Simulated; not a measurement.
# Ru2Si2Ho, r2SCAN: a self-consistent calculation at fixed positions

Program: an electronic-structure code (development build), plane waves with its own PAW datasets. The cell is strained, with displaced atoms. It was generated, and needn't be a real material.

## Input

Lengths are in Å, energies in eV and positions fractional. Keys for the starting density, mixing and convergence are left out.

```yaml
crystal:
  lattice:
    - [-0.032945, 3.983782, 0.010481]
    - [4.046364, -0.032945, 0.054933]
    - [1.943702, 1.963398, -4.564146]
  atoms:
    - { symbol: Ru, position: [0.79043, 0.29043, 0.474643] }
    - { symbol: Ru, position: [0.276034, 0.709629, 0.529905] }
    - { symbol: Si, position: [0.390945, 0.37769, 0.252532] }
    - { symbol: Si, position: [0.654726, 0.587791, 0.740392] }
    - { symbol: Ho, position: [0.024167, 0.993224, 0.992193] }
kpoints:
  mp_grid: { grid: [5, 5, 4], shift: [0.0, 0.0, 0.0] }
magnetization:
  spin_polarized: false
scf:
  occupations: { method: tetrahedron }
hamiltonian:
  pseudopotentials: { kind: paw }
  xc: r2scan
basis:
  ecutwfc: 500
```

## Result

- Free energy: -24389.9486 eV per cell, -4877.9897 eV per atom (its zero depends on the PAW datasets)
- Valence electrons: 61
- k-points at the start of the run: 51
- Spin: not polarised

Electrons near each atom are the smooth valence density's integral over a sphere (radii in Å: Ru 1.40, Si 1.40, Ho 1.40). The spheres may overlap, only waves up to 11 Å⁻¹ are summed, and the values aren't ionic charges.

| Atom | Electrons |
|---|---|
| Ru 1 | 15.92 |
| Ru 2 | 15.85 |
| Si 3 | 4.43 |
| Si 4 | 4.76 |
| Ho 5 | 19.02 |

Long-wave Fourier components of the smooth valence density, as its integral over the cell times exp(-iG·r), in electrons:

| h k l | d, Å | Re | Im |
|---|---|---|---|
| 0 0 1 | 4.596 | -8.55 | 1.20 |
| 0 1 0 | 3.740 | 6.73 | 0.35 |
| 0 1 1 | 3.665 | 15.1 | 1.11 |
| 1 0 0 | 3.662 | 13.8 | -2.18 |
| 1 0 1 | 3.647 | 15.6 | -1.93 |
| 1 -1 0 | 2.862 | -3.10 | 0.76 |
| 1 1 1 | 2.815 | -2.96 | 3.28 |
| 0 1 -1 | 2.475 | 18.9 | 0.09 |
| 1 -1 1 | 2.446 | 25.6 | -4.89 |
| 1 0 -1 | 2.435 | 8.72 | -1.76 |
| 1 1 0 | 2.425 | 25.8 | -4.32 |
| 1 0 2 | 2.422 | 7.69 | 0.41 |
| 1 -1 -1 | 2.413 | 25.8 | -5.62 |
| 0 1 2 | 2.411 | 13.5 | 1.68 |

This state isn't known to be the ground state.
